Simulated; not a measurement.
# LuBi2O4Br, r2SCAN with spin-orbit coupling: a self-consistent calculation at fixed positions

Program: an electronic-structure code (development build), plane waves with its own PAW datasets. The cell is strained, with displaced atoms. It was generated, and needn't be a real material.

## Input

Lengths are in Å, energies in eV and positions fractional. Keys for the starting density, mixing and convergence are left out.

```yaml
crystal:
  lattice:
    - [3.896319, 0.063159, 0.032559]
    - [0.063159, 3.870376, 0.012284]
    - [0.077311, 0.029168, 9.142739]
  atoms:
    - { symbol: Lu, position: [0.937952, 0.045891, 0.020932] }
    - { symbol: Bi, position: [0.497215, 0.512725, 0.749488] }
    - { symbol: Bi, position: [0.492997, 0.50636, 0.273525] }
    - { symbol: O, position: [0.523479, 0.995144, 0.8423] }
    - { symbol: O, position: [0.05587, 0.441597, 0.860869] }
    - { symbol: O, position: [0.545085, 0.038138, 0.149459] }
    - { symbol: O, position: [0.942991, 0.485059, 0.132406] }
    - { symbol: Br, position: [0.024038, 0.029721, 0.496421] }
kpoints:
  mp_grid: { grid: [5, 5, 2], shift: [0.0, 0.5, 0.5] }
magnetization:
  noncollinear: true
  spin_orbit: true
scf:
  occupations: { method: fermi_dirac, width: 0.012 }
hamiltonian:
  pseudopotentials: { kind: paw_fr }
  xc: r2scan
basis:
  ecutwfc: 500
```

## Result

- Free energy: -44540.7933 eV per cell, -5567.5992 eV per atom (its zero depends on the PAW datasets)
- Energy extrapolated to zero smearing: -44540.7933 eV per cell
- Valence electrons: 86
- k-points at the start of the run: 25
- Spin: spinor wavefunctions, with every site's spin moment under 0.01 μB

Electrons near each atom are the smooth valence density's integral over a sphere (radii in Å: Lu 1.40, Bi 1.40, O 0.95, Br 1.40). The spheres may overlap, only waves up to 11 Å⁻¹ are summed, and the values aren't ionic charges.

| Atom | Electrons |
|---|---|
| Lu 1 | 23.48 |
| Bi 2 | 13.00 |
| Bi 3 | 12.71 |
| O 4 | 5.77 |
| O 5 | 5.78 |
| O 6 | 5.84 |
| O 7 | 5.80 |
| Br 8 | 6.09 |

Long-wave Fourier components of the smooth valence density, as its integral over the cell times exp(-iG·r), in electrons:

| h k l | d, Å | Re | Im |
|---|---|---|---|
| 0 0 1 | 9.142 | 29.4 | -2.67 |
| 0 0 2 | 4.571 | -1.64 | -2.31 |
| 1 0 0 | 3.894 | 2.33 | 8.44 |
| 0 1 0 | 3.869 | 3.58 | -8.54 |
| 1 0 1 | 3.604 | 19.5 | 6.42 |
| 0 1 1 | 3.571 | 13.8 | -8.94 |
| 1 0 -1 | 3.562 | 11.9 | 11.6 |
| 0 1 -1 | 3.555 | 16.1 | -4.53 |
| 0 0 3 | 3.047 | 0.17 | -8.90 |
| 1 0 2 | 2.989 | 41.2 | -0.36 |
| 0 1 2 | 2.962 | 30.4 | -11.5 |
| 0 1 -2 | 2.944 | 32.9 | 0.43 |
| 1 0 -2 | 2.940 | 29.4 | 11.8 |
| 1 1 0 | 2.790 | 16.9 | 1.12 |

This state isn't known to be the ground state.
